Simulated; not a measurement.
# AuCu3, PBE +U with spin-orbit coupling: a self-consistent calculation at fixed positions

Program: an electronic-structure code (development build), plane waves with its own PAW datasets. The cell matches entry 9013496 of the Crystallography Open Database, at 1.020 times its volume per atom.

## Input

Lengths are in Å, energies in eV and positions fractional. Keys for the starting density, mixing and convergence are left out.

```yaml
crystal:
  lattice:
    - [3.76485129, 0.0, 0.0]
    - [0.0, 3.76485129, 0.0]
    - [0.0, 0.0, 3.76485129]
  atoms:
    - { symbol: Au, position: [0.0, 0.0, 0.0] }
    - { symbol: Cu, position: [0.0, 0.5, 0.5], spin: 1, spin_axis: [0.0, 0.0, 1.0] }
    - { symbol: Cu, position: [0.5, 0.0, 0.5], spin: 1, spin_axis: [0.0, 0.0, 1.0] }
    - { symbol: Cu, position: [0.5, 0.5, 0.0], spin: 1, spin_axis: [0.0, 0.0, 1.0] }
kpoints:
  mp_grid: { grid: [5, 5, 5], shift: [0.5, 0.5, 0.5] }
magnetization:
  noncollinear: true
  spin_orbit: true
scf:
  occupations: { method: fermi_dirac }
hamiltonian:
  pseudopotentials: { kind: paw_fr }
  xc: pbe
  hubbard:
    projectors: all-electron-ortho-atomic
    sites: [{ species: Cu, l: d, u_eff: 4.76 }]
basis:
  ecutwfc: 420
```

## Result

- Free energy: -33062.5284 eV per cell, -8265.6321 eV per atom (its zero depends on the PAW datasets)
- Energy extrapolated to zero smearing: -33062.5072 eV per cell
- Valence electrons: 76
- k-points at the start of the run: 18
- Spin: spinor wavefunctions, with every site's spin moment under 0.01 μB

Electrons near each atom are the smooth valence density's integral over a sphere (radii in Å: Au 1.40, Cu 1.40). The spheres may overlap, only waves up to 11 Å⁻¹ are summed, and the values aren't ionic charges.

| Atom | Electrons |
|---|---|
| Au 1 | 18.02 |
| Cu 2 | 18.72 |
| Cu 3 | 18.72 |
| Cu 4 | 18.72 |

Eigenvalues of the Hubbard occupation matrices (spin and orbital together):

- Cu 2 3d: 0.98 0.98 0.99 0.99 0.99 0.99 0.99 0.99 0.99 0.99
- Cu 3 3d: 0.98 0.98 0.99 0.99 0.99 0.99 0.99 0.99 0.99 0.99
- Cu 4 3d: 0.98 0.98 0.99 0.99 0.99 0.99 0.99 0.99 0.99 0.99

Long-wave Fourier components of the smooth valence density, as its integral over the cell times exp(-iG·r), in electrons:

| h k l | d, Å | Re | Im |
|---|---|---|---|
| 0 0 1 | 3.765 | -2.12 | 0.00 |
| 0 1 0 | 3.765 | -2.12 | 0.00 |
| 1 0 0 | 3.765 | -2.12 | 0.00 |
| 0 1 1 | 2.662 | -3.40 | 0.00 |
| 0 1 -1 | 2.662 | -3.40 | 0.00 |
| 1 0 1 | 2.662 | -3.40 | 0.00 |
| 1 0 -1 | 2.662 | -3.40 | 0.00 |
| 1 1 0 | 2.662 | -3.40 | 0.00 |
| 1 -1 0 | 2.662 | -3.40 | 0.00 |
| 1 1 1 | 2.174 | 44.4 | 0.00 |
| 1 1 -1 | 2.174 | 44.4 | 0.00 |
| 1 -1 1 | 2.174 | 44.4 | 0.00 |
| 1 -1 -1 | 2.174 | 44.4 | 0.00 |
| 0 0 2 | 1.882 | 38.9 | 0.00 |

This state isn't known to be the ground state.
